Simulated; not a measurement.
# Al4O6, r2SCAN: a self-consistent calculation at fixed positions

Program: an electronic-structure code (development build), plane waves with its own PAW datasets. The cell is disordered. It was generated, and needn't be a real material.

## Input

Lengths are in Å, energies in eV and positions fractional. Keys for the starting density, mixing and convergence are left out.

```yaml
crystal:
  lattice:
    - [3.823041, 1.428606, -3.443728]
    - [1.449361, 3.448538, 3.085996]
    - [1.513599, -1.799593, 3.697303]
  atoms:
    - { symbol: Al, position: [0.62684, 0.445182, 0.85355] }
    - { symbol: Al, position: [0.768713, 0.706114, 0.295776] }
    - { symbol: Al, position: [0.236653, 0.843115, 0.353594] }
    - { symbol: Al, position: [0.442349, 0.326699, 0.306201] }
    - { symbol: O, position: [0.231935, 0.178634, 0.880285] }
    - { symbol: O, position: [0.064984, 0.197162, 0.43493] }
    - { symbol: O, position: [0.033652, 0.488329, 0.939881] }
    - { symbol: O, position: [0.944514, 0.875364, 0.718321] }
    - { symbol: O, position: [0.461047, 0.000272, 0.784872] }
    - { symbol: O, position: [0.868609, 0.244396, 0.670675] }
kpoints:
  mp_grid: { grid: [4, 4, 5], shift: [0.5, 0.5, 0.5] }
magnetization:
  spin_polarized: false
scf:
  occupations: { method: fermi_dirac }
  lower_state_search: "off"
hamiltonian:
  pseudopotentials: { kind: paw }
  xc: r2scan
basis:
  ecutwfc: 500
```

## Result

- Free energy: -5552.2138 eV per cell, -555.2214 eV per atom (its zero depends on the PAW datasets)
- Energy extrapolated to zero smearing: -5552.1590 eV per cell
- Valence electrons: 48
- k-points at the start of the run: 40
- Spin: not polarised

Electrons near each atom are the smooth valence density's integral over a sphere (radii in Å: Al 1.40, O 0.95). The spheres may overlap, only waves up to 11 Å⁻¹ are summed, and the values aren't ionic charges.

| Atom | Electrons |
|---|---|
| Al 1 | 2.45 |
| Al 2 | 2.30 |
| Al 3 | 2.29 |
| Al 4 | 2.68 |
| O 5 | 5.58 |
| O 6 | 5.58 |
| O 7 | 5.63 |
| O 8 | 5.51 |
| O 9 | 5.64 |
| O 10 | 5.68 |

Long-wave Fourier components of the smooth valence density, as its integral over the cell times exp(-iG·r), in electrons:

| h k l | d, Å | Re | Im |
|---|---|---|---|
| 1 0 0 | 4.817 | 11.9 | -3.47 |
| 0 1 0 | 4.489 | 6.11 | -10.7 |
| 1 0 -1 | 3.847 | -1.55 | -7.31 |
| 0 0 1 | 3.705 | 0.76 | 15.1 |
| 0 1 1 | 3.604 | -1.67 | 8.64 |
| 1 1 0 | 3.578 | -7.19 | -6.68 |
| 1 -1 -1 | 3.403 | -5.35 | -0.67 |
| 1 -1 0 | 3.052 | 0.14 | 1.96 |
| 1 1 -1 | 2.599 | -7.76 | 5.89 |
| 2 0 -1 | 2.595 | 5.97 | -5.29 |
| 1 1 1 | 2.550 | -8.90 | -0.17 |
| 1 0 1 | 2.467 | -2.83 | -1.53 |
| 0 1 -1 | 2.440 | -4.85 | -3.98 |
| 2 0 0 | 2.409 | 8.20 | 2.64 |

This state isn't known to be the ground state.
